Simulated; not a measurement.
# Ca4Sb2P4, HSE06: a self-consistent calculation at fixed positions

Program: an electronic-structure code (development build), plane waves with its own PAW datasets. The cell is a known structure type with other elements put in, at an estimated volume. It was generated, and needn't be a real material.

## Input

Lengths are in Å, energies in eV and positions fractional. Keys for the starting density, mixing and convergence are left out.

```yaml
crystal:
  lattice:
    - [4.203321, 0.0, 0.0]
    - [2.10166, -8.011332, 0.0]
    - [0.0, 0.0, -7.345574]
  atoms:
    - { symbol: Ca, position: [0.70535, 0.5893, 0.53265] }
    - { symbol: Ca, position: [0.29465, 0.4107, 0.03265] }
    - { symbol: Ca, position: [0.53542, 0.92916, 0.20223] }
    - { symbol: Ca, position: [0.46458, 0.07084, 0.70223] }
    - { symbol: Sb, position: [0.90593, 0.18814, 0.35003] }
    - { symbol: Sb, position: [0.09407, 0.81186, 0.85003] }
    - { symbol: P, position: [0.93936, 0.12128, 0.9999] }
    - { symbol: P, position: [0.06064, 0.87872, 0.4999] }
    - { symbol: P, position: [0.66727, 0.66546, 0.9285] }
    - { symbol: P, position: [0.33273, 0.33454, 0.4285] }
kpoints:
  mp_grid: { grid: [3, 1, 2], shift: [0, 0, 0] }
magnetization:
  spin_polarized: false
scf:
  occupations: { method: fermi_dirac }
hamiltonian:
  pseudopotentials: { kind: paw }
  xc: hse06
basis:
  ecutwfc: 420
```

## Result

The hybrid ran on the mesh above. Its free energy and density were then corrected to a 5×3×3 mesh, by adding the change that a PBE run showed between the two meshes.

- Free energy: -23277.2668 eV per cell, -2327.7267 eV per atom (its zero depends on the PAW datasets)
- Valence electrons: 90
- k-points at the start of the run: 4
- Spin: not polarised

Electrons near each atom are the smooth valence density's integral over a sphere (radii in Å: Ca 1.40, Sb 1.40, P 1.39). The spheres may overlap, only waves up to 11 Å⁻¹ are summed, and the values aren't ionic charges.

| Atom | Electrons |
|---|---|
| Ca 1 | 8.36 |
| Ca 2 | 8.36 |
| Ca 3 | 8.46 |
| Ca 4 | 8.46 |
| Sb 5 | 13.31 |
| Sb 6 | 13.31 |
| P 7 | 4.52 |
| P 8 | 4.52 |
| P 9 | 4.64 |
| P 10 | 4.64 |

Long-wave Fourier components of the smooth valence density, as its integral over the cell times exp(-iG·r), in electrons:

| h k l | d, Å | Re | Im |
|---|---|---|---|
| 0 1 0 | 8.011 | 13.4 | 0.00 |
| 0 1 1 | 5.414 | -16.6 | 7.83 |
| 0 1 -1 | 5.414 | 16.6 | 7.83 |
| 1 0 0 | 4.066 | 3.53 | 0.00 |
| 1 1 0 | 4.066 | 3.52 | 0.00 |
| 0 2 0 | 4.006 | -3.41 | 0.00 |
| 0 0 2 | 3.673 | 3.42 | 10.9 |
| 1 0 1 | 3.557 | 7.31 | -11.8 |
| 1 0 -1 | 3.557 | -7.31 | -11.8 |
| 1 1 1 | 3.557 | -7.31 | 11.8 |
| 1 1 -1 | 3.557 | 7.31 | 11.8 |
| 0 2 1 | 3.517 | 2.37 | 13.4 |
| 0 2 -1 | 3.517 | -2.37 | 13.4 |
| 0 1 2 | 3.339 | -18.8 | 3.01 |

This state isn't known to be the ground state.
